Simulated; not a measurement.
# GeK2Te6, PBE: a self-consistent calculation at fixed positions

Program: an electronic-structure code (development build), plane waves with its own PAW datasets. The cell is a known structure type with other elements put in, at an estimated volume. It was generated, and needn't be a real material.

## Input

Lengths are in Å, energies in eV and positions fractional. Keys for the starting density, mixing and convergence are left out.

```yaml
crystal:
  lattice:
    - [0.0, 5.264398, 5.264398]
    - [5.264398, 0.0, 5.264398]
    - [5.264398, 5.264398, 0.0]
  atoms:
    - { symbol: Ge, position: [0.0, 0.0, 0.0] }
    - { symbol: K, position: [0.25, 0.25, 0.25] }
    - { symbol: K, position: [0.75, 0.75, 0.75] }
    - { symbol: Te, position: [0.755, 0.245, 0.245] }
    - { symbol: Te, position: [0.245, 0.755, 0.245] }
    - { symbol: Te, position: [0.245, 0.755, 0.755] }
    - { symbol: Te, position: [0.755, 0.245, 0.755] }
    - { symbol: Te, position: [0.245, 0.245, 0.755] }
    - { symbol: Te, position: [0.755, 0.755, 0.245] }
kpoints:
  mp_grid: { grid: [3, 3, 3], shift: [0.0, 0.0, 0.0] }
magnetization:
  spin_polarized: false
scf:
  occupations: { method: fermi_dirac }
  lower_state_search: "off"
hamiltonian:
  pseudopotentials: { kind: paw }
  xc: pbe
basis:
  ecutwfc: 420
```

## Result

- Free energy: -49250.8381 eV per cell, -5472.3153 eV per atom (its zero depends on the PAW datasets)
- Energy extrapolated to zero smearing: -49250.7083 eV per cell
- Valence electrons: 128
- k-points at the start of the run: 4
- Spin: not polarised

Electrons near each atom are the smooth valence density's integral over a sphere (radii in Å: Ge 1.40, K 1.40, Te 1.40). The spheres may overlap, only waves up to 11 Å⁻¹ are summed, and the values aren't ionic charges.

| Atom | Electrons |
|---|---|
| Ge 1 | 13.36 |
| K 2 | 7.81 |
| K 3 | 7.81 |
| Te 4 | 14.03 |
| Te 5 | 14.03 |
| Te 6 | 14.03 |
| Te 7 | 14.03 |
| Te 8 | 14.03 |
| Te 9 | 14.03 |

Long-wave Fourier components of the smooth valence density, as its integral over the cell times exp(-iG·r), in electrons:

| h k l | d, Å | Re | Im |
|---|---|---|---|
| 1 1 1 | 6.079 | 15.1 | 0.00 |
| 0 0 1 | 6.079 | 15.1 | 0.00 |
| 0 1 0 | 6.079 | 15.1 | 0.00 |
| 1 0 0 | 6.079 | 15.1 | 0.00 |
| 0 1 1 | 5.264 | 24.1 | 0.00 |
| 1 0 1 | 5.264 | 24.1 | 0.00 |
| 1 1 0 | 5.264 | 24.1 | 0.00 |
| 1 1 2 | 3.723 | 0.47 | 0.00 |
| 1 2 1 | 3.723 | 0.47 | 0.00 |
| 1 -1 0 | 3.723 | 0.47 | 0.00 |
| 2 1 1 | 3.723 | 0.47 | 0.00 |
| 0 1 -1 | 3.723 | 0.47 | 0.00 |
| 1 0 -1 | 3.723 | 0.47 | 0.00 |
| 0 1 2 | 3.175 | 9.38 | 0.00 |

This state isn't known to be the ground state.
